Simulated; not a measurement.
# Rb2F2, r2SCAN0: a self-consistent calculation at fixed positions

Program: an electronic-structure code (development build), plane waves with its own PAW datasets. The cell is strained, with displaced atoms. It was generated, and needn't be a real material.

## Input

Lengths are in Å, energies in eV and positions fractional. Keys for the starting density, mixing and convergence are left out.

```yaml
crystal:
  lattice:
    - [-2.860378, -0.068642, 2.826377]
    - [2.764244, -0.023503, 2.730243]
    - [0.045139, 5.329754, -0.092146]
  atoms:
    - { symbol: Rb, position: [0.003143, 0.017702, 0.000725] }
    - { symbol: Rb, position: [0.439348, 0.50311, 0.54512] }
    - { symbol: F, position: [0.008193, 0.01305, 0.482118] }
    - { symbol: F, position: [0.583217, 0.530297, 0.012827] }
kpoints:
  mp_grid: { grid: [3, 3, 2], shift: [0, 0, 0] }
magnetization:
  spin_polarized: false
scf:
  occupations: { method: fermi_dirac }
hamiltonian:
  pseudopotentials: { kind: paw }
  xc: r2scan0
basis:
  ecutwfc: 500
```

## Result

The hybrid ran on the mesh above. Its free energy and density were then corrected to a 5×5×4 mesh, by adding the change that an r2SCAN run showed between the two meshes.

- Free energy: -8179.3962 eV per cell, -2044.8491 eV per atom (its zero depends on the PAW datasets)
- Valence electrons: 32
- k-points at the start of the run: 10
- Spin: not polarised

Electrons near each atom are the smooth valence density's integral over a sphere (radii in Å: Rb 1.40, F 0.96). The spheres may overlap, only waves up to 11 Å⁻¹ are summed, and the values aren't ionic charges.

| Atom | Electrons |
|---|---|
| Rb 1 | 7.52 |
| Rb 2 | 7.51 |
| F 3 | 6.76 |
| F 4 | 6.76 |

Long-wave Fourier components of the smooth valence density, as the integral over the cell of the density times exp(-iG·r), in electrons:

| h k l | d, Å | Re | Im |
|---|---|---|---|
| 0 0 1 | 5.327 | 0.29 | 0.54 |
| 1 0 0 | 4.019 | 1.25 | 0.64 |
| 0 1 0 | 3.885 | 0.06 | 0.17 |
| 1 0 -1 | 3.264 | -2.82 | 6.23 |
| 0 1 -1 | 3.158 | -2.67 | 2.42 |
| 1 0 1 | 3.155 | -1.62 | 3.24 |
| 0 1 1 | 3.120 | -2.70 | -0.45 |
| 1 -1 0 | 2.811 | 17.9 | 0.23 |
| 1 1 0 | 2.776 | 16.7 | -3.42 |
| 0 0 2 | 2.663 | 16.8 | -1.59 |
| 1 -1 -1 | 2.502 | 0.56 | -2.57 |
| 1 1 -1 | 2.496 | -0.21 | -4.07 |
| 1 -1 1 | 2.470 | -0.35 | -2.75 |
| 1 1 1 | 2.429 | -1.47 | -3.99 |

This state isn't known to be the ground state.
